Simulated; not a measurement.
# Al15P16, PBE: a self-consistent calculation at fixed positions

Program: an electronic-structure code (development build), plane waves with its own PAW datasets. The cell is a crystal's, with a point defect. It was generated, and needn't be a real material.

## Input

Lengths are in Å, energies in eV and positions fractional. Keys for the starting density, mixing and convergence are left out.

```yaml
crystal:
  lattice:
    - [-5.50384211, 5.50384211, 5.50384211]
    - [5.50384211, -5.50384211, 5.50384211]
    - [5.50384211, 5.50384211, -5.50384211]
  atoms:
    - { symbol: Al, position: [0.0, 0.25, 0.75] }
    - { symbol: Al, position: [0.0, 0.5, 0.5] }
    - { symbol: Al, position: [0.0, 0.75, 0.25] }
    - { symbol: Al, position: [0.25, 0.0, 0.75] }
    - { symbol: Al, position: [0.25, 0.25, 0.5] }
    - { symbol: Al, position: [0.25, 0.5, 0.25] }
    - { symbol: Al, position: [0.25, 0.75, 0.0] }
    - { symbol: Al, position: [0.5, 0.0, 0.5] }
    - { symbol: Al, position: [0.5, 0.25, 0.25] }
    - { symbol: Al, position: [0.5, 0.5, 0.0] }
    - { symbol: Al, position: [0.5, 0.75, 0.75] }
    - { symbol: Al, position: [0.75, 0.0, 0.25] }
    - { symbol: Al, position: [0.75, 0.25, 0.0] }
    - { symbol: Al, position: [0.75, 0.5, 0.75] }
    - { symbol: Al, position: [0.75, 0.75, 0.5] }
    - { symbol: P, position: [0.25, 0.25, 0.25], spin: 0.5 }
    - { symbol: P, position: [0.25, 0.5, 0.0] }
    - { symbol: P, position: [0.25, 0.75, 0.75] }
    - { symbol: P, position: [0.25, 0.0, 0.5] }
    - { symbol: P, position: [0.5, 0.25, 0.0] }
    - { symbol: P, position: [0.5, 0.5, 0.75] }
    - { symbol: P, position: [0.5, 0.75, 0.5] }
    - { symbol: P, position: [0.5, 0.0, 0.25] }
    - { symbol: P, position: [0.75, 0.25, 0.75] }
    - { symbol: P, position: [0.75, 0.5, 0.5] }
    - { symbol: P, position: [0.75, 0.75, 0.25] }
    - { symbol: P, position: [0.75, 0.0, 0.0], spin: 0.5 }
    - { symbol: P, position: [0.0, 0.25, 0.5] }
    - { symbol: P, position: [0.0, 0.5, 0.25] }
    - { symbol: P, position: [0.0, 0.75, 0.0], spin: 0.5 }
    - { symbol: P, position: [0.0, 0.0, 0.75], spin: 0.5 }
kpoints:
  mp_grid: { grid: [3, 3, 3], shift: [0.5, 0.5, 0.5] }
magnetization:
  spin_polarized: true
scf:
  occupations: { method: fermi_dirac, width: 0.0117 }
hamiltonian:
  pseudopotentials: { kind: paw }
  xc: pbe
basis:
  ecutwfc: 420
total_charge: -1
```

## Result

- Free energy: -20163.6377 eV per cell, -650.4399 eV per atom (its zero depends on the PAW datasets)
- Energy extrapolated to zero smearing: -20163.6362 eV per cell
- Valence electrons: 126
- k-points at the start of the run: 4
- Spin: collinear
- Total spin moment of the cell: about 2.0 μB

Electrons near each atom are the smooth valence density's integral over a sphere (radii in Å: Al 1.40, P 1.39). The spheres may overlap, only waves up to 11 Å⁻¹ are summed, and the values aren't ionic charges. The spin moments are the program's own, from other spheres that don't overlap.

| Atom | Electrons | Spin moment, μB |
|---|---|---|
| Al 1 | 2.29 | 0.00 |
| Al 2 | 2.30 | 0.01 |
| Al 3 | 2.29 | 0.00 |
| Al 4 | 2.29 | 0.00 |
| Al 5 | 2.29 | 0.00 |
| Al 6 | 2.29 | 0.00 |
| Al 7 | 2.29 | 0.00 |
| Al 8 | 2.30 | 0.01 |
| Al 9 | 2.29 | 0.00 |
| Al 10 | 2.30 | 0.01 |
| Al 11 | 2.29 | 0.00 |
| Al 12 | 2.29 | 0.00 |
| Al 13 | 2.29 | 0.00 |
| Al 14 | 2.29 | 0.00 |
| Al 15 | 2.29 | 0.00 |
| P 16 | 4.52 | 0.19 |
| P 17 | 4.75 | 0.02 |
| P 18 | 4.75 | 0.02 |
| P 19 | 4.75 | 0.02 |
| P 20 | 4.75 | 0.02 |
| P 21 | 4.75 | 0.02 |
| P 22 | 4.75 | 0.02 |
| P 23 | 4.75 | 0.02 |
| P 24 | 4.75 | 0.02 |
| P 25 | 4.75 | 0.02 |
| P 26 | 4.75 | 0.02 |
| P 27 | 4.52 | 0.19 |
| P 28 | 4.75 | 0.02 |
| P 29 | 4.75 | 0.02 |
| P 30 | 4.52 | 0.19 |
| P 31 | 4.52 | 0.19 |

Long-wave Fourier components of the smooth valence density, as its integral over the cell times exp(-iG·r), in electrons:

| h k l | d, Å | Re | Im |
|---|---|---|---|
| 0 0 1 | 7.784 | -2.22 | 0.00 |
| 0 1 0 | 7.784 | -2.22 | 0.00 |
| 0 1 -1 | 7.784 | -2.22 | 0.00 |
| 1 0 0 | 7.784 | -2.22 | 0.00 |
| 1 0 -1 | 7.784 | -2.22 | 0.00 |
| 1 -1 0 | 7.784 | -2.22 | 0.00 |
| 1 1 -1 | 5.504 | -1.79 | 0.00 |
| 1 -1 1 | 5.504 | -1.79 | 0.00 |
| 1 -1 -1 | 5.504 | -1.79 | 0.00 |
| 0 1 1 | 4.494 | -1.34 | 0.05 |
| 0 1 -2 | 4.494 | -1.34 | 0.05 |
| 1 0 1 | 4.494 | -1.34 | 0.05 |
| 1 0 -2 | 4.494 | -1.34 | 0.05 |
| 1 -2 0 | 4.494 | -1.34 | 0.05 |

This state isn't known to be the ground state.
